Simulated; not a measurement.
# HgS4Ag, a composed functional: a self-consistent calculation at fixed positions

Program: an electronic-structure code (development build), plane waves with its own PAW datasets. The cell is a known structure type with other elements put in, at an estimated volume. It was generated, and needn't be a real material.

## Input

Lengths are in Å, energies in eV and positions fractional. Keys for the starting density, mixing and convergence are left out.

```yaml
crystal:
  lattice:
    - [0.0, 0.0, 4.320528]
    - [5.727444, -5.727444, 2.160264]
    - [5.727444, 5.727444, -2.160264]
  atoms:
    - { symbol: Hg, position: [0.0, 0.0, 0.0] }
    - { symbol: S, position: [0.424, 0.014, 0.282] }
    - { symbol: S, position: [0.562, 0.282, 0.986] }
    - { symbol: S, position: [0.156, 0.986, 0.718] }
    - { symbol: S, position: [0.858, 0.718, 0.014] }
    - { symbol: Ag, position: [0.75, 0.5, 0.5] }
kpoints:
  mp_grid: { grid: [5, 3, 3], shift: [0.5, 0.5, 0.5] }
magnetization:
  spin_polarized: false
scf:
  occupations: { method: cold, width: 0.1065 }
  lower_state_search: "off"
hamiltonian:
  pseudopotentials: { kind: paw }
  xc: { exchange: r2scan, correlation: pbe }
basis:
  ecutwfc: 500
```

## Result

- Free energy: -25041.2660 eV per cell, -4173.5443 eV per atom (its zero depends on the PAW datasets)
- Energy extrapolated to zero smearing: -25041.2595 eV per cell
- Valence electrons: 63
- k-points at the start of the run: 23
- Spin: not polarised

Electrons near each atom are the smooth valence density's integral over a sphere (radii in Å: Hg 1.40, S 1.32, Ag 1.40). The spheres may overlap, only waves up to 11 Å⁻¹ are summed, and the values aren't ionic charges.

| Atom | Electrons |
|---|---|
| Hg 1 | 18.44 |
| S 2 | 4.88 |
| S 3 | 4.88 |
| S 4 | 4.88 |
| S 5 | 4.88 |
| Ag 6 | 17.62 |

Long-wave Fourier components of the smooth valence density, as its integral over the cell times exp(-iG·r), in electrons:

| h k l | d, Å | Re | Im |
|---|---|---|---|
| 0 0 1 | 8.100 | 9.58 | 0.00 |
| 0 1 0 | 8.100 | 9.58 | 0.00 |
| 0 1 1 | 5.727 | 29.8 | 0.00 |
| 0 1 -1 | 5.727 | 29.8 | 0.00 |
| 0 0 2 | 4.050 | 30.3 | 0.00 |
| 0 2 0 | 4.050 | 30.3 | 0.00 |
| 1 0 0 | 4.043 | 12.7 | 14.4 |
| 1 0 -1 | 4.043 | 12.7 | -14.4 |
| 1 1 0 | 4.043 | 12.7 | -14.4 |
| 1 1 -1 | 4.043 | 12.7 | 14.4 |
| 0 1 -2 | 3.622 | -8.72 | 0.00 |
| 0 1 2 | 3.622 | -6.01 | 0.00 |
| 0 2 -1 | 3.622 | -6.01 | 0.00 |
| 0 2 1 | 3.622 | -8.72 | 0.00 |

This state isn't known to be the ground state.
